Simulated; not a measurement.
# W2Pb2, r2SCAN: a self-consistent calculation at fixed positions

Program: an electronic-structure code (development build), plane waves with its own PAW datasets. The cell is a known structure type with other elements put in, then strained and with its atoms displaced. It was generated, and needn't be a real material.

## Input

Lengths are in Å, energies in eV and positions fractional. Keys for the starting density, mixing and convergence are left out.

```yaml
crystal:
  lattice:
    - [5.121509, 0.042896, -0.049701]
    - [0.051879, 6.577964, 0.090604]
    - [-0.021235, 0.079017, 5.489695]
  atoms:
    - { symbol: W, position: [0.919307, 0.216836, 0.238827] }
    - { symbol: W, position: [0.968247, 0.826134, 0.705923] }
    - { symbol: Pb, position: [0.572982, 0.731879, 0.256854] }
    - { symbol: Pb, position: [0.487409, 0.335581, 0.745793] }
kpoints:
  mp_grid: { grid: [4, 3, 4], shift: [0.5, 0.5, 0.5] }
magnetization:
  spin_polarized: false
scf:
  occupations: { method: fermi_dirac }
  lower_state_search: "off"
hamiltonian:
  pseudopotentials: { kind: paw }
  xc: r2scan
basis:
  ecutwfc: 500
```

## Result

- Free energy: -44620.0969 eV per cell, -11155.0242 eV per atom (its zero depends on the PAW datasets)
- Energy extrapolated to zero smearing: -44619.9237 eV per cell
- Valence electrons: 56
- k-points at the start of the run: 24
- Spin: not polarised

Electrons near each atom are the smooth valence density's integral over a sphere (radii in Å: W 1.40, Pb 1.40). The spheres may overlap, only waves up to 11 Å⁻¹ are summed, and the values aren't ionic charges.

| Atom | Electrons |
|---|---|
| W 1 | 11.69 |
| W 2 | 11.71 |
| Pb 3 | 11.82 |
| Pb 4 | 11.78 |

Long-wave Fourier components of the smooth valence density, as its integral over the cell times exp(-iG·r), in electrons:

| h k l | d, Å | Re | Im |
|---|---|---|---|
| 0 1 0 | 6.575 | 0.58 | 0.53 |
| 0 0 1 | 5.488 | -3.13 | -0.45 |
| 1 0 0 | 5.121 | -0.53 | 11.5 |
| 0 1 1 | 4.273 | -0.49 | -4.93 |
| 0 1 -1 | 4.155 | -1.36 | -1.62 |
| 1 1 0 | 4.073 | 9.92 | 1.60 |
| 1 -1 0 | 4.008 | 13.9 | 1.98 |
| 1 0 -1 | 3.770 | -8.69 | -0.12 |
| 1 0 1 | 3.718 | 5.97 | -0.57 |
| 0 2 0 | 3.288 | -23.5 | 8.54 |
| 1 -1 -1 | 3.281 | -28.6 | -5.33 |
| 1 1 1 | 3.281 | -28.2 | 0.77 |
| 1 1 -1 | 3.260 | 27.7 | -5.52 |
| 1 -1 1 | 3.194 | 24.2 | 9.27 |

This state isn't known to be the ground state.
